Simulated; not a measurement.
# NaZn4As3, PBE: a self-consistent calculation at fixed positions

Program: an electronic-structure code (development build), plane waves with its own PAW datasets. The cell is strained, with displaced atoms. It was generated, and needn't be a real material.

## Input

Lengths are in Å, energies in eV and positions fractional. Keys for the starting density, mixing and convergence are left out.

```yaml
crystal:
  lattice:
    - [2.088748, 3.65004, 0.062933]
    - [-2.068314, 3.638242, 0.061236]
    - [-0.002354, -2.241094, 11.058722]
  atoms:
    - { symbol: Na, position: [0.484933, 0.523509, 0.490417] }
    - { symbol: Zn, position: [0.057656, 0.091446, 0.266392] }
    - { symbol: Zn, position: [0.903696, 0.938679, 0.717268] }
    - { symbol: Zn, position: [0.338396, 0.277301, 0.903053] }
    - { symbol: Zn, position: [0.703583, 0.710368, 0.08632] }
    - { symbol: As, position: [0.24531, 0.198063, 0.686757] }
    - { symbol: As, position: [0.780885, 0.748643, 0.342241] }
    - { symbol: As, position: [0.962573, 0.023614, 0.006543] }
kpoints:
  mp_grid: { grid: [5, 5, 2], shift: [0.5, 0.5, 0.5] }
magnetization:
  spin_polarized: false
scf:
  occupations: { method: gaussian, width: 0.0551 }
  lower_state_search: "off"
hamiltonian:
  pseudopotentials: { kind: paw }
  xc: pbe
basis:
  ecutwfc: 420
```

## Result

- Free energy: -29332.4117 eV per cell, -3666.5515 eV per atom (its zero depends on the PAW datasets)
- Energy extrapolated to zero smearing: -29332.4110 eV per cell
- Valence electrons: 102
- k-points at the start of the run: 25
- Spin: not polarised

Electrons near each atom are the smooth valence density's integral over a sphere (radii in Å: Na 1.40, Zn 1.40, As 1.40). The spheres may overlap, only waves up to 11 Å⁻¹ are summed, and the values aren't ionic charges.

| Atom | Electrons |
|---|---|
| Na 1 | 8.27 |
| Zn 2 | 11.20 |
| Zn 3 | 11.35 |
| Zn 4 | 11.24 |
| Zn 5 | 11.17 |
| As 6 | 14.27 |
| As 7 | 14.10 |
| As 8 | 14.17 |

Long-wave Fourier components of the smooth valence density, as its integral over the cell times exp(-iG·r), in electrons:

| h k l | d, Å | Re | Im |
|---|---|---|---|
| 0 0 1 | 11.095 | 8.10 | 0.54 |
| 0 0 2 | 5.548 | -5.08 | 1.14 |
| 0 0 3 | 3.698 | 31.5 | -7.84 |
| 1 1 -1 | 3.608 | 15.8 | 3.64 |
| 1 0 0 | 3.605 | 15.0 | 4.71 |
| 0 1 0 | 3.587 | 19.9 | -1.70 |
| 1 1 0 | 3.584 | -7.58 | 0.42 |
| 1 0 -1 | 3.524 | -12.2 | 6.06 |
| 0 1 -1 | 3.509 | -9.48 | -8.96 |
| 1 0 1 | 3.340 | 27.2 | -1.97 |
| 0 1 1 | 3.325 | 30.4 | -0.41 |
| 1 1 -2 | 3.296 | 22.8 | 5.37 |
| 1 1 1 | 3.242 | -14.8 | 0.15 |
| 1 0 -2 | 3.157 | -15.0 | 8.18 |

This state isn't known to be the ground state.
